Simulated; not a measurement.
# ThSe2, PBEsol: a self-consistent calculation at fixed positions

Program: an electronic-structure code (development build), plane waves with its own PAW datasets. The cell is a known structure type with other elements put in, at an estimated volume. It was generated, and needn't be a real material.

## Input

Lengths are in Å, energies in eV and positions fractional. Keys for the starting density, mixing and convergence are left out.

```yaml
crystal:
  lattice:
    - [1.923901, 3.332292, 0.0]
    - [-1.923901, 3.332292, 0.0]
    - [0.0, 0.0, 6.201004]
  atoms:
    - { symbol: Th, position: [0.0, 0.0, 0.0] }
    - { symbol: Se, position: [0.33333, 0.33334, 0.2492] }
    - { symbol: Se, position: [0.66667, 0.66666, 0.7508] }
kpoints:
  mp_grid: { grid: [5, 5, 3], shift: [0.0, 0.0, 0.0] }
magnetization:
  spin_polarized: false
scf:
  occupations: { method: gaussian, width: 0.0693 }
  lower_state_search: "off"
hamiltonian:
  pseudopotentials: { kind: paw }
  xc: pbesol
basis:
  ecutwfc: 420
```

## Result

- Free energy: -23908.0318 eV per cell, -7969.3439 eV per atom (its zero depends on the PAW datasets)
- Energy extrapolated to zero smearing: -23908.0318 eV per cell
- Valence electrons: 44
- k-points at the start of the run: 12
- Spin: not polarised

Electrons near each atom are the smooth valence density's integral over a sphere (radii in Å: Th 1.40, Se 1.40). The spheres may overlap, only waves up to 11 Å⁻¹ are summed, and the values aren't ionic charges.

| Atom | Electrons |
|---|---|
| Th 1 | 8.87 |
| Se 2 | 15.35 |
| Se 3 | 15.35 |

Long-wave Fourier components of the smooth valence density, as the integral over the cell of the density times exp(-iG·r), in electrons:

| h k l | d, Å | Re | Im |
|---|---|---|---|
| 0 0 1 | 6.201 | 9.07 | 0.00 |
| 1 1 0 | 3.332 | -6.99 | 0.00 |
| 0 1 0 | 3.332 | -6.99 | 0.00 |
| 1 0 0 | 3.332 | -6.99 | 0.00 |
| 0 0 2 | 3.100 | -18.1 | 0.00 |
| 0 1 1 | 2.935 | -15.1 | 0.00 |
| 0 1 -1 | 2.935 | 22.3 | 0.00 |
| 1 0 1 | 2.935 | -15.1 | 0.00 |
| 1 0 -1 | 2.935 | 22.3 | 0.00 |
| 1 1 1 | 2.935 | 22.3 | 0.00 |
| 1 1 -1 | 2.935 | -15.1 | 0.00 |
| 0 1 2 | 2.270 | 10.3 | 0.00 |
| 0 1 -2 | 2.270 | 11.1 | 0.00 |
| 1 0 2 | 2.270 | 10.3 | 0.00 |

This state isn't known to be the ground state.
